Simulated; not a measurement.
# Se2Re, a composed functional: a self-consistent calculation at fixed positions

Program: an electronic-structure code (development build), plane waves with its own PAW datasets. The cell is a known structure type with other elements put in, then strained and with its atoms displaced. It was generated, and needn't be a real material.

## Input

Lengths are in Å, energies in eV and positions fractional. Keys for the starting density, mixing and convergence are left out.

```yaml
crystal:
  lattice:
    - [3.165571, 1.857612, 0.008665]
    - [3.127203, -1.791946, 0.008525]
    - [1.032179, 0.010658, -11.414848]
  atoms:
    - { symbol: Se, position: [0.256604, 0.359058, 0.127097] }
    - { symbol: Se, position: [0.691119, 0.706999, 0.873239] }
    - { symbol: Re, position: [0.984235, 0.042545, 0.970974], spin: 2.0 }
kpoints:
  mp_grid: { grid: [6, 6, 2], shift: [0, 0, 0] }
magnetization:
  spin_polarized: true
scf:
  occupations: { method: gaussian, width: 0.0639 }
hamiltonian:
  pseudopotentials: { kind: paw }
  xc: { exchange: pbesol, correlation: pbesol, exx: { coeff: 0.054 } }
basis:
  ecutwfc: 420
```

## Result

- Free energy: -21598.2251 eV per cell, -7199.4084 eV per atom (its zero depends on the PAW datasets)
- Energy extrapolated to zero smearing: -21598.2251 eV per cell
- Valence electrons: 47
- k-points at the start of the run: 40
- Spin: collinear
- Total spin moment of the cell: about 0.9 μB

Electrons near each atom are the smooth valence density's integral over a sphere (radii in Å: Se 1.40, Re 1.40). The spheres may overlap, only waves up to 11 Å⁻¹ are summed, and the values aren't ionic charges. The spin moments are the program's own, from other spheres that don't overlap.

| Atom | Electrons | Spin moment, μB |
|---|---|---|
| Se 1 | 14.84 | 0.06 |
| Se 2 | 15.46 | -0.03 |
| Re 3 | 13.70 | 0.62 |

Long-wave Fourier components of the smooth valence density, as its integral over the cell times exp(-iG·r), in electrons:

| h k l | d, Å | Re | Im |
|---|---|---|---|
| 0 0 1 | 11.418 | 35.7 | 2.54 |
| 0 0 2 | 5.709 | 11.0 | 4.44 |
| 0 0 3 | 3.806 | -9.45 | 5.32 |
| 1 0 0 | 3.183 | 4.14 | 0.13 |
| 1 1 0 | 3.134 | -8.80 | -0.72 |
| 0 1 0 | 3.125 | -1.74 | -0.15 |
| 1 0 1 | 3.101 | -10.3 | -0.63 |
| 1 1 1 | 3.092 | 6.48 | 0.19 |
| 0 1 1 | 3.048 | -12.2 | 3.66 |
| 1 0 -1 | 3.031 | 20.3 | 1.31 |
| 0 1 -1 | 2.982 | 14.0 | -4.93 |
| 1 1 -1 | 2.957 | -13.8 | -1.91 |
| 0 0 4 | 2.854 | -15.2 | 5.24 |
| 1 1 2 | 2.854 | 21.2 | 0.89 |

This state isn't known to be the ground state.
